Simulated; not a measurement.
# Pd6CaAs4, PBE: a self-consistent calculation at fixed positions

Program: an electronic-structure code (development build), plane waves with its own PAW datasets. The cell is a known structure type with other elements put in, then strained and with its atoms displaced. It was generated, and needn't be a real material.

## Input

Lengths are in Å, energies in eV and positions fractional. Keys for the starting density, mixing and convergence are left out.

```yaml
crystal:
  lattice:
    - [7.309023, -0.048182, 0.011466]
    - [-3.696239, 6.360315, -0.011885]
    - [0.005979, -0.003705, 3.81078]
  atoms:
    - { symbol: Pd, position: [0.565694, 0.467694, 0.984205] }
    - { symbol: Pd, position: [0.928088, 0.461425, 0.974102] }
    - { symbol: Pd, position: [0.547698, 0.045332, 0.089182] }
    - { symbol: Ca, position: [0.994704, 0.988806, 0.009958] }
    - { symbol: As, position: [0.866026, 0.20883, 0.5427] }
    - { symbol: As, position: [0.374297, 0.182262, 0.476216] }
    - { symbol: As, position: [0.785178, 0.619321, 0.504036] }
    - { symbol: As, position: [0.322826, 0.678615, 0.984924] }
    - { symbol: Pd, position: [0.198671, 0.793986, 0.512895] }
    - { symbol: Pd, position: [0.604658, 0.794695, 0.477215] }
    - { symbol: Pd, position: [0.205902, 0.396146, 0.508658] }
kpoints:
  mp_grid: { grid: [3, 3, 5], shift: [0.0, 0.0, 0.5] }
magnetization:
  spin_polarized: false
scf:
  occupations: { method: fermi_dirac }
  lower_state_search: "off"
hamiltonian:
  pseudopotentials: { kind: paw }
  xc: pbe
basis:
  ecutwfc: 420
```

## Result

- Free energy: -63082.0225 eV per cell, -5734.7293 eV per atom (its zero depends on the PAW datasets)
- Energy extrapolated to zero smearing: -63081.9322 eV per cell
- Valence electrons: 178
- k-points at the start of the run: 23
- Spin: not polarised

Electrons near each atom are the smooth valence density's integral over a sphere (radii in Å: Pd 1.40, Ca 1.40, As 1.40). The spheres may overlap, only waves up to 11 Å⁻¹ are summed, and the values aren't ionic charges.

| Atom | Electrons |
|---|---|
| Pd 1 | 17.55 |
| Pd 2 | 17.53 |
| Pd 3 | 17.49 |
| Ca 4 | 8.57 |
| As 5 | 14.61 |
| As 6 | 14.29 |
| As 7 | 14.60 |
| As 8 | 14.57 |
| Pd 9 | 17.58 |
| Pd 10 | 17.62 |
| Pd 11 | 17.72 |

Long-wave Fourier components of the smooth valence density, as its integral over the cell times exp(-iG·r), in electrons:

| h k l | d, Å | Re | Im |
|---|---|---|---|
| 1 -1 0 | 6.367 | -16.0 | 5.81 |
| 0 1 0 | 6.336 | -18.2 | 6.18 |
| 1 0 0 | 6.295 | -14.0 | -0.82 |
| 0 0 1 | 3.811 | -17.9 | -1.48 |
| 1 -2 0 | 3.678 | -9.75 | 6.79 |
| 2 -1 0 | 3.654 | -6.67 | 11.0 |
| 1 1 0 | 3.636 | -8.55 | -10.2 |
| 1 -1 1 | 3.275 | -16.8 | -5.60 |
| 0 1 -1 | 3.268 | -8.93 | 8.73 |
| 1 -1 -1 | 3.265 | -13.7 | -8.45 |
| 0 1 1 | 3.263 | -8.41 | -13.6 |
| 1 0 1 | 3.263 | -7.69 | 20.9 |
| 1 0 -1 | 3.257 | -9.09 | -1.34 |
| 2 -2 0 | 3.184 | 0.41 | -14.9 |

This state isn't known to be the ground state.
